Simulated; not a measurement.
# Cu6Sb2Se8, PBE: a self-consistent calculation at fixed positions

Program: an electronic-structure code (development build), plane waves with its own PAW datasets. The cell is disordered. It was generated, and needn't be a real material.

## Input

Lengths are in Å, energies in eV and positions fractional. Keys for the starting density, mixing and convergence are left out.

```yaml
crystal:
  lattice:
    - [7.001609, 0.275161, 0.71415]
    - [-0.710384, 7.615799, 0.010394]
    - [-1.921088, -2.695428, 7.053754]
  atoms:
    - { symbol: Cu, position: [0.069806, 0.598997, 0.284156] }
    - { symbol: Cu, position: [0.29521, 0.539945, 0.93439] }
    - { symbol: Sb, position: [0.75859, 0.520382, 0.918416] }
    - { symbol: Sb, position: [0.296917, 0.788066, 0.678145] }
    - { symbol: Se, position: [0.895645, 0.592071, 0.601995] }
    - { symbol: Se, position: [0.475229, 0.736331, 0.320367] }
    - { symbol: Se, position: [0.458856, 0.186528, 0.828164] }
    - { symbol: Se, position: [0.249028, 0.059259, 0.361479] }
    - { symbol: Se, position: [0.703088, 0.91781, 0.677458] }
    - { symbol: Se, position: [0.519319, 0.922693, 0.064508] }
    - { symbol: Se, position: [0.349746, 0.328487, 0.199794] }
    - { symbol: Se, position: [0.439404, 0.415703, 0.589052] }
    - { symbol: Cu, position: [0.75319, 0.281455, 0.166906] }
    - { symbol: Cu, position: [0.050785, 0.855964, 0.981412] }
    - { symbol: Cu, position: [0.018472, 0.208717, 0.891625] }
    - { symbol: Cu, position: [0.838622, 0.023329, 0.384672] }
kpoints:
  mp_grid: { grid: [3, 3, 3], shift: [0.5, 0.0, 0.0] }
magnetization:
  spin_polarized: false
scf:
  occupations: { method: fermi_dirac }
  lower_state_search: "off"
hamiltonian:
  pseudopotentials: { kind: paw }
  xc: pbe
basis:
  ecutwfc: 420
```

## Result

- Free energy: -96463.5619 eV per cell, -6028.9726 eV per atom (its zero depends on the PAW datasets)
- Energy extrapolated to zero smearing: -96463.4010 eV per cell
- Valence electrons: 272
- k-points at the start of the run: 14
- Spin: not polarised

Electrons near each atom are the smooth valence density's integral over a sphere (radii in Å: Cu 1.40, Sb 1.40, Se 1.40). The spheres may overlap, only waves up to 11 Å⁻¹ are summed, and the values aren't ionic charges.

| Atom | Electrons |
|---|---|
| Cu 1 | 17.99 |
| Cu 2 | 18.02 |
| Sb 3 | 12.85 |
| Sb 4 | 12.85 |
| Se 5 | 14.72 |
| Se 6 | 14.69 |
| Se 7 | 14.75 |
| Se 8 | 14.66 |
| Se 9 | 14.70 |
| Se 10 | 14.71 |
| Se 11 | 14.69 |
| Se 12 | 14.75 |
| Cu 13 | 17.98 |
| Cu 14 | 17.99 |
| Cu 15 | 17.99 |
| Cu 16 | 17.93 |

Long-wave Fourier components of the smooth valence density, as its integral over the cell times exp(-iG·r), in electrons:

| h k l | d, Å | Re | Im |
|---|---|---|---|
| 0 0 1 | 7.240 | 24.2 | -7.48 |
| 0 1 0 | 7.198 | -0.12 | 3.59 |
| 1 0 0 | 6.899 | -5.29 | -12.1 |
| 0 1 -1 | 6.257 | 0.62 | -12.3 |
| 1 0 -1 | 5.564 | 8.77 | -5.10 |
| 1 -1 0 | 5.292 | -8.80 | 6.80 |
| 1 1 -1 | 4.802 | 12.0 | 0.54 |
| 1 1 0 | 4.719 | 8.95 | 24.7 |
| 1 0 1 | 4.571 | 2.60 | -13.1 |
| 1 -1 1 | 4.484 | -4.25 | 12.7 |
| 0 1 1 | 4.419 | -12.3 | -22.1 |
| 1 -1 -1 | 4.088 | -18.0 | -16.9 |
| 0 1 -2 | 3.781 | -6.28 | -5.44 |
| 0 2 -1 | 3.763 | -16.6 | 14.8 |

This state isn't known to be the ground state.
